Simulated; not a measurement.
# Pd3Y, a composed functional: a self-consistent calculation at fixed positions

Program: an electronic-structure code (development build), plane waves with its own PAW datasets. The cell is a crystal's, with a point defect. It was generated, and needn't be a real material.

## Input

Lengths are in Å, energies in eV and positions fractional. Keys for the starting density, mixing and convergence are left out.

```yaml
crystal:
  lattice:
    - [4.002671, 0.042117, -0.06223]
    - [0.042117, 3.867656, -0.022452]
    - [-0.06223, -0.022452, 4.010825]
  atoms:
    - { symbol: Pd, position: [0.00201, 0.990201, 0.992456] }
    - { symbol: "Y", position: [0.00216, 0.501189, 0.490291] }
    - { symbol: Pd, position: [0.524249, 0.021636, 0.481747] }
    - { symbol: Pd, position: [0.469893, 0.493934, 0.003769] }
kpoints:
  mp_grid: { grid: [5, 5, 5], shift: [0.5, 0.0, 0.5] }
magnetization:
  spin_polarized: false
scf:
  occupations: { method: gaussian, width: 0.0295 }
  lower_state_search: "off"
hamiltonian:
  pseudopotentials: { kind: paw }
  xc: { exchange: { rpw86: 0.1, slater: 0.9 }, correlation: lyp }
basis:
  ecutwfc: 420
```

## Result

- Free energy: -24159.6554 eV per cell, -6039.9139 eV per atom (its zero depends on the PAW datasets)
- Energy extrapolated to zero smearing: -24159.6552 eV per cell
- Valence electrons: 65
- k-points at the start of the run: 63
- Spin: not polarised

Electrons near each atom are the smooth valence density's integral over a sphere (radii in Å: Pd 1.40, Y 1.40). The spheres may overlap, only waves up to 11 Å⁻¹ are summed, and the values aren't ionic charges.

| Atom | Electrons |
|---|---|
| Pd 1 | 17.54 |
| Y 2 | 9.30 |
| Pd 3 | 17.54 |
| Pd 4 | 17.53 |

Long-wave Fourier components of the smooth valence density, as its integral over the cell times exp(-iG·r), in electrons:

| h k l | d, Å | Re | Im |
|---|---|---|---|
| 0 0 1 | 4.009 | 7.07 | -1.70 |
| 1 0 0 | 4.000 | -6.58 | -0.78 |
| 0 1 0 | 3.867 | 6.79 | -1.49 |
| 1 0 -1 | 2.877 | 6.06 | -5.65 |
| 1 1 0 | 2.810 | 6.30 | 6.27 |
| 0 1 -1 | 2.799 | -5.78 | 1.87 |
| 1 0 1 | 2.789 | 6.26 | -2.08 |
| 0 1 1 | 2.768 | -6.15 | 1.53 |
| 1 -1 0 | 2.751 | 5.92 | 1.04 |
| 1 1 -1 | 2.334 | 29.9 | -1.59 |
| 1 -1 -1 | 2.283 | 29.8 | -0.92 |
| 1 1 1 | 2.270 | 29.5 | 1.24 |
| 1 -1 1 | 2.254 | 29.4 | 1.92 |
| 0 0 2 | 2.005 | 24.7 | 2.37 |

This state isn't known to be the ground state.
